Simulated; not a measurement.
# ZrPd, PBE: a self-consistent calculation at fixed positions

Program: an electronic-structure code (development build), plane waves with its own PAW datasets. The cell is a known structure type with other elements put in, then strained and with its atoms displaced. It was generated, and needn't be a real material.

## Input

Lengths are in Å, energies in eV and positions fractional. Keys for the starting density, mixing and convergence are left out.

```yaml
crystal:
  lattice:
    - [3.099357, 0.036503, -0.050908]
    - [0.036503, 3.108122, -0.059276]
    - [-0.050908, -0.059276, 3.066832]
  atoms:
    - { symbol: Zr, position: [0.003624, 0.973421, 0.981947] }
    - { symbol: Pd, position: [0.521895, 0.503286, 0.482499] }
kpoints:
  mp_grid: { grid: [6, 6, 6], shift: [0.0, 0.5, 0.0] }
magnetization:
  spin_polarized: false
scf:
  occupations: { method: fermi_dirac }
  lower_state_search: "off"
hamiltonian:
  pseudopotentials: { kind: paw }
  xc: pbe
basis:
  ecutwfc: 420
```

## Result

- Free energy: -11156.6384 eV per cell, -5578.3192 eV per atom (its zero depends on the PAW datasets)
- Energy extrapolated to zero smearing: -11156.6061 eV per cell
- Valence electrons: 30
- k-points at the start of the run: 108
- Spin: not polarised

Electrons near each atom are the smooth valence density's integral over a sphere (radii in Å: Zr 1.40, Pd 1.40). The spheres may overlap, only waves up to 11 Å⁻¹ are summed, and the values aren't ionic charges.

| Atom | Electrons |
|---|---|
| Zr 1 | 10.57 |
| Pd 2 | 17.88 |

Long-wave Fourier components of the smooth valence density, as the integral over the cell of the density times exp(-iG·r), in electrons:

| h k l | d, Å | Re | Im |
|---|---|---|---|
| 0 1 0 | 3.106 | -5.83 | 1.30 |
| 1 0 0 | 3.098 | -5.64 | 1.51 |
| 0 0 1 | 3.064 | -5.71 | -0.61 |
| 0 1 -1 | 2.224 | 12.3 | -0.91 |
| 1 1 0 | 2.218 | 12.2 | -0.80 |
| 1 0 -1 | 2.214 | 12.0 | -2.60 |
| 1 -1 0 | 2.169 | 11.8 | -1.66 |
| 1 0 1 | 2.144 | 11.7 | 0.10 |
| 0 1 1 | 2.141 | 11.5 | 1.71 |
| 1 1 -1 | 1.841 | -3.53 | 1.77 |
| 1 -1 1 | 1.773 | -3.56 | -0.14 |
| 1 -1 -1 | 1.767 | -3.49 | 0.61 |
| 1 1 1 | 1.756 | -3.56 | 0.88 |
| 0 2 0 | 1.553 | 6.07 | 0.32 |

This state isn't known to be the ground state.
